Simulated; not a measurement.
# Tl2Cl2O8, revPBE: a self-consistent calculation at fixed positions

Program: an electronic-structure code (development build), plane waves with its own PAW datasets. The cell is a slab in vacuum. It was generated, and needn't be a real material.

## Input

Lengths are in Å, energies in eV and positions fractional. Keys for the starting density, mixing and convergence are left out.

```yaml
crystal:
  lattice:
    - [5.428812, 0.0, 0.0]
    - [2.78188, -4.852258, 0.0]
    - [0.0, 0.0, 24.29184471]
  atoms:
    - { symbol: Tl, position: [0.731502, 0.765427, 0.44408803] }
    - { symbol: Tl, position: [0.098626, 0.139982, 0.62803448] }
    - { symbol: Cl, position: [0.076464, 0.062951, 0.34991167] }
    - { symbol: Cl, position: [0.405013, 0.440759, 0.5373294] }
    - { symbol: O, position: [0.238024, 0.243692, 0.37219461] }
    - { symbol: O, position: [0.577337, 0.623179, 0.55937548] }
    - { symbol: O, position: [0.733166, 0.236578, 0.37572257] }
    - { symbol: O, position: [0.085958, 0.607986, 0.56141631] }
    - { symbol: O, position: [0.247218, 0.733008, 0.37189485] }
    - { symbol: O, position: [0.580484, 0.120072, 0.56039123] }
    - { symbol: O, position: [0.396942, 0.430264, 0.46530241] }
    - { symbol: O, position: [0.771109, 0.787175, 0.65008833] }
kpoints:
  mp_grid: { grid: [4, 4, 1], shift: [0.5, 0.5, 0.0] }
magnetization:
  spin_polarized: false
scf:
  occupations: { method: methfessel_paxton, width: 0.2532 }
  lower_state_search: "off"
hamiltonian:
  pseudopotentials: { kind: paw }
  xc: revpbe
efield:
  axis: 3
  dipole_correction: true
basis:
  ecutwfc: 420
```

## Result

- Free energy: -29598.8444 eV per cell, -2466.5704 eV per atom (its zero depends on the PAW datasets)
- Energy extrapolated to zero smearing: -29598.8185 eV per cell
- Valence electrons: 88
- k-points at the start of the run: 8
- Spin: not polarised

Electrons near each atom are the smooth valence density's integral over a sphere (radii in Å: Tl 1.40, Cl 1.28, O 0.95). The spheres may overlap, only waves up to 11 Å⁻¹ are summed, and the values aren't ionic charges.

| Atom | Electrons |
|---|---|
| Tl 1 | 11.08 |
| Tl 2 | 11.04 |
| Cl 3 | 6.90 |
| Cl 4 | 7.46 |
| O 5 | 5.46 |
| O 6 | 5.44 |
| O 7 | 5.45 |
| O 8 | 5.59 |
| O 9 | 5.50 |
| O 10 | 5.55 |
| O 11 | 5.44 |
| O 12 | 5.18 |

Long-wave Fourier components of the smooth valence density, as its integral over the cell times exp(-iG·r), in electrons:

| h k l | d, Å | Re | Im |
|---|---|---|---|
| 0 0 1 | 24.292 | -70.2 | -1.80 |
| 0 0 2 | 12.146 | 28.7 | 1.38 |
| 0 0 3 | 8.097 | 10.5 | 1.82 |
| 0 0 4 | 6.073 | -27.0 | -6.25 |
| 0 0 5 | 4.858 | 19.4 | 9.35 |
| 0 1 0 | 4.852 | -0.50 | -0.37 |
| 1 1 0 | 4.766 | -2.27 | 3.12 |
| 0 1 1 | 4.758 | 2.08 | -1.43 |
| 0 1 -1 | 4.758 | 6.55 | -1.26 |
| 1 0 0 | 4.710 | -1.42 | -1.80 |
| 1 1 1 | 4.677 | 3.82 | -12.9 |
| 1 1 -1 | 4.677 | 1.39 | 1.15 |
| 1 0 1 | 4.624 | 1.57 | 1.66 |
| 1 0 -1 | 4.624 | 8.92 | -1.19 |

This state isn't known to be the ground state.
